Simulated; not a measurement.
# ICu3S4, r2SCAN +U: a self-consistent calculation at fixed positions

Program: an electronic-structure code (development build), plane waves with its own PAW datasets. The cell is a known structure type with other elements put in, then strained and with its atoms displaced. It was generated, and needn't be a real material.

## Input

Lengths are in Å, energies in eV and positions fractional. Keys for the starting density, mixing and convergence are left out.

```yaml
crystal:
  lattice:
    - [5.866997, 8.5e-05, -0.015492]
    - [8.5e-05, 5.813499, -0.091699]
    - [-0.015492, -0.091699, 5.854724]
  atoms:
    - { symbol: I, position: [0.99171, 0.996837, 0.996068] }
    - { symbol: Cu, position: [0.510154, 0.005005, 0.989745] }
    - { symbol: Cu, position: [0.998333, 0.503196, 0.995734] }
    - { symbol: Cu, position: [0.005409, 0.9952, 0.492329] }
    - { symbol: S, position: [0.231081, 0.241151, 0.236726] }
    - { symbol: S, position: [0.236349, 0.773417, 0.765248] }
    - { symbol: S, position: [0.755683, 0.765145, 0.231378] }
    - { symbol: S, position: [0.762916, 0.228447, 0.764679] }
kpoints:
  mp_grid: { grid: [3, 3, 3], shift: [0.0, 0.0, 0.0] }
magnetization:
  spin_polarized: true
scf:
  occupations: { method: tetrahedron }
hamiltonian:
  pseudopotentials: { kind: paw }
  xc: r2scan
  hubbard:
    projectors: all-electron-ortho-atomic
    sites: [{ species: Cu, l: d, u_eff: 2.55 }]
basis:
  ecutwfc: 500
```

## Result

- Free energy: -31039.5688 eV per cell, -3879.9461 eV per atom (its zero depends on the PAW datasets)
- Valence electrons: 98
- k-points at the start of the run: 14
- Spin: collinear, with every site's spin moment under 0.01 μB

Electrons near each atom are the smooth valence density's integral over a sphere (radii in Å: I 1.40, Cu 1.40, S 1.32). The spheres may overlap, only waves up to 11 Å⁻¹ are summed, and the values aren't ionic charges.

| Atom | Electrons |
|---|---|
| I 1 | 15.25 |
| Cu 2 | 18.46 |
| Cu 3 | 18.40 |
| Cu 4 | 18.41 |
| S 5 | 5.33 |
| S 6 | 5.39 |
| S 7 | 5.36 |
| S 8 | 5.39 |

Long-wave Fourier components of the smooth valence density, as its integral over the cell times exp(-iG·r), in electrons:

| h k l | d, Å | Re | Im |
|---|---|---|---|
| 1 0 0 | 5.867 | 33.3 | 1.49 |
| 0 0 1 | 5.853 | 33.6 | 1.07 |
| 0 1 0 | 5.811 | 33.7 | 0.58 |
| 0 1 -1 | 4.190 | -3.91 | -0.94 |
| 1 0 -1 | 4.154 | -3.78 | 3.59 |
| 1 0 1 | 4.133 | -4.00 | 1.48 |
| 1 -1 0 | 4.129 | -3.89 | -0.20 |
| 1 1 0 | 4.129 | -3.97 | 2.34 |
| 0 1 1 | 4.060 | -3.92 | 0.34 |
| 1 1 -1 | 3.416 | -34.9 | -8.19 |
| 1 -1 1 | 3.404 | -34.7 | -12.9 |
| 1 -1 -1 | 3.345 | -35.2 | 15.3 |
| 1 1 1 | 3.333 | -35.1 | 12.7 |
| 2 0 0 | 2.933 | 43.2 | -1.94 |

This state isn't known to be the ground state.
